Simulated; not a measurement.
# SiTe2O8Cs, r2SCAN: a self-consistent calculation at fixed positions

Program: an electronic-structure code (development build), plane waves with its own PAW datasets. The cell is a known structure type with other elements put in, then strained and with its atoms displaced. It was generated, and needn't be a real material.

## Input

Lengths are in Å, energies in eV and positions fractional. Keys for the starting density, mixing and convergence are left out.

```yaml
crystal:
  lattice:
    - [5.137865, -0.000667, 0.00246]
    - [-2.56951, 4.445553, 0.000127]
    - [0.004704, 0.002997, 9.824654]
  atoms:
    - { symbol: Si, position: [0.972944, 0.98636, 0.468176] }
    - { symbol: Te, position: [0.347653, 0.688166, 0.677878] }
    - { symbol: Te, position: [0.700596, 0.345942, 0.291564] }
    - { symbol: O, position: [0.337061, 0.690399, 0.856583] }
    - { symbol: O, position: [0.651012, 0.343981, 0.136795] }
    - { symbol: O, position: [0.347474, 0.019173, 0.370309] }
    - { symbol: O, position: [0.928238, 0.28182, 0.36292] }
    - { symbol: O, position: [0.682797, 0.631801, 0.381179] }
    - { symbol: O, position: [0.686767, 0.97098, 0.614996] }
    - { symbol: O, position: [0.042716, 0.719565, 0.620829] }
    - { symbol: O, position: [0.309798, 0.317709, 0.604721] }
    - { symbol: Cs, position: [0.024643, 0.008532, 0.024186] }
kpoints:
  mp_grid: { grid: [4, 4, 2], shift: [0.0, 0.0, 0.5] }
magnetization:
  spin_polarized: false
scf:
  occupations: { method: gaussian, width: 0.0166 }
  lower_state_search: "off"
hamiltonian:
  pseudopotentials: { kind: paw }
  xc: r2scan
basis:
  ecutwfc: 500
```

## Result

- Free energy: -24849.2940 eV per cell, -2070.7745 eV per atom (its zero depends on the PAW datasets)
- Energy extrapolated to zero smearing: -24849.2932 eV per cell
- Valence electrons: 93
- k-points at the start of the run: 16
- Spin: not polarised

Electrons near each atom are the smooth valence density's integral over a sphere (radii in Å: Si 1.40, Te 1.40, O 0.95, Cs 1.40). The spheres may overlap, only waves up to 11 Å⁻¹ are summed, and the values aren't ionic charges.

| Atom | Electrons |
|---|---|
| Si 1 | 3.49 |
| Te 2 | 15.81 |
| Te 3 | 17.63 |
| O 4 | 5.77 |
| O 5 | 6.13 |
| O 6 | 5.71 |
| O 7 | 6.22 |
| O 8 | 5.89 |
| O 9 | 5.86 |
| O 10 | 5.82 |
| O 11 | 5.62 |
| Cs 12 | 6.68 |

Long-wave Fourier components of the smooth valence density, as its integral over the cell times exp(-iG·r), in electrons:

| h k l | d, Å | Re | Im |
|---|---|---|---|
| 0 0 1 | 9.825 | -23.9 | -3.75 |
| 0 0 2 | 4.912 | -11.3 | -4.38 |
| 1 -1 0 | 4.449 | -10.5 | -2.08 |
| 1 0 0 | 4.448 | -8.73 | 2.13 |
| 0 1 0 | 4.445 | -6.40 | 0.99 |
| 1 0 1 | 4.054 | 30.7 | -2.72 |
| 1 -1 1 | 4.054 | -22.9 | -1.26 |
| 1 -1 -1 | 4.052 | 28.5 | -2.73 |
| 0 1 1 | 4.051 | -26.4 | 0.69 |
| 1 0 -1 | 4.050 | -24.6 | 1.75 |
| 0 1 -1 | 4.049 | 30.0 | -4.76 |
| 1 0 2 | 3.299 | 3.33 | -2.43 |
| 1 -1 2 | 3.298 | 19.9 | -1.59 |
| 0 1 2 | 3.297 | 17.5 | 0.30 |

This state isn't known to be the ground state.
